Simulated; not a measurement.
# C2H4, PBE: a self-consistent calculation at fixed positions

Program: an electronic-structure code (development build), plane waves with its own PAW datasets. The system is an isolated atom, molecule or cluster in a periodic box.

## Input

Lengths are in Å, energies in eV and positions fractional. Keys for the starting density, mixing and convergence are left out.

```yaml
crystal:
  lattice:
    - [11.373789, 0.0, 0.0]
    - [0.0, 10.213641, 0.0]
    - [0.0, 0.0, 10.929496]
  atoms:
    - { symbol: C, position: [0.554850266, 0.526329789, 0.516783413], spin: 1.0 }
    - { symbol: C, position: [0.435854059, 0.45137818, 0.486352633], spin: 1.0 }
    - { symbol: H, position: [0.559676849, 0.54862182, 0.602658861], spin: 0.0 }
    - { symbol: H, position: [0.623486266, 0.460723701, 0.48645132], spin: 0.0 }
    - { symbol: H, position: [0.376513734, 0.482217439, 0.557045248], spin: 0.0 }
    - { symbol: H, position: [0.40043156, 0.47451006, 0.397341139], spin: 0.0 }
kpoints:
  mp_grid: { grid: [1, 1, 1], shift: [0.0, 0.0, 0.0] }
magnetization:
  spin_polarized: true
scf:
  occupations: { method: fermi_dirac }
hamiltonian:
  pseudopotentials: { kind: paw }
  xc: pbe
basis:
  ecutwfc: 420
```

## Result

- Free energy: -562.4038 eV per cell, -93.7340 eV per atom (its zero depends on the PAW datasets)
- Energy extrapolated to zero smearing: -562.4038 eV per cell
- Valence electrons: 12
- k-points at the start of the run: 1
- Spin: collinear, with every site's spin moment under 0.01 μB

Electrons near each atom are the smooth valence density's integral over a sphere (radii in Å: C 1.06, H 0.66). The spheres may overlap, only waves up to 11 Å⁻¹ are summed, and the values aren't ionic charges.

| Atom | Electrons |
|---|---|
| C 1 | 4.27 |
| C 2 | 4.15 |
| H 3 | 1.05 |
| H 4 | 0.87 |
| H 5 | 0.90 |
| H 6 | 0.87 |

Long-wave Fourier components of the smooth valence density, as its integral over the cell times exp(-iG·r), in electrons:

| h k l | d, Å | Re | Im |
|---|---|---|---|
| 1 0 0 | 11.374 | -10.3 | -0.41 |
| 0 0 1 | 10.930 | -11.1 | 0.30 |
| 0 1 0 | 10.214 | -11.1 | -0.73 |
| 1 0 1 | 7.881 | 8.99 | 0.04 |
| 1 0 -1 | 7.881 | 9.95 | 0.62 |
| 1 1 0 | 7.599 | 8.72 | 0.92 |
| 1 -1 0 | 7.599 | 10.2 | -0.20 |
| 0 1 1 | 7.462 | 9.89 | 0.42 |
| 0 1 -1 | 7.462 | 10.6 | 1.00 |
| 1 1 1 | 6.239 | -7.31 | -0.57 |
| 1 1 -1 | 6.239 | -8.85 | -1.09 |
| 1 -1 1 | 6.239 | -9.32 | 0.56 |
| 1 -1 -1 | 6.239 | -9.57 | -0.03 |
| 2 0 0 | 5.687 | 6.06 | 0.52 |

This state isn't known to be the ground state.
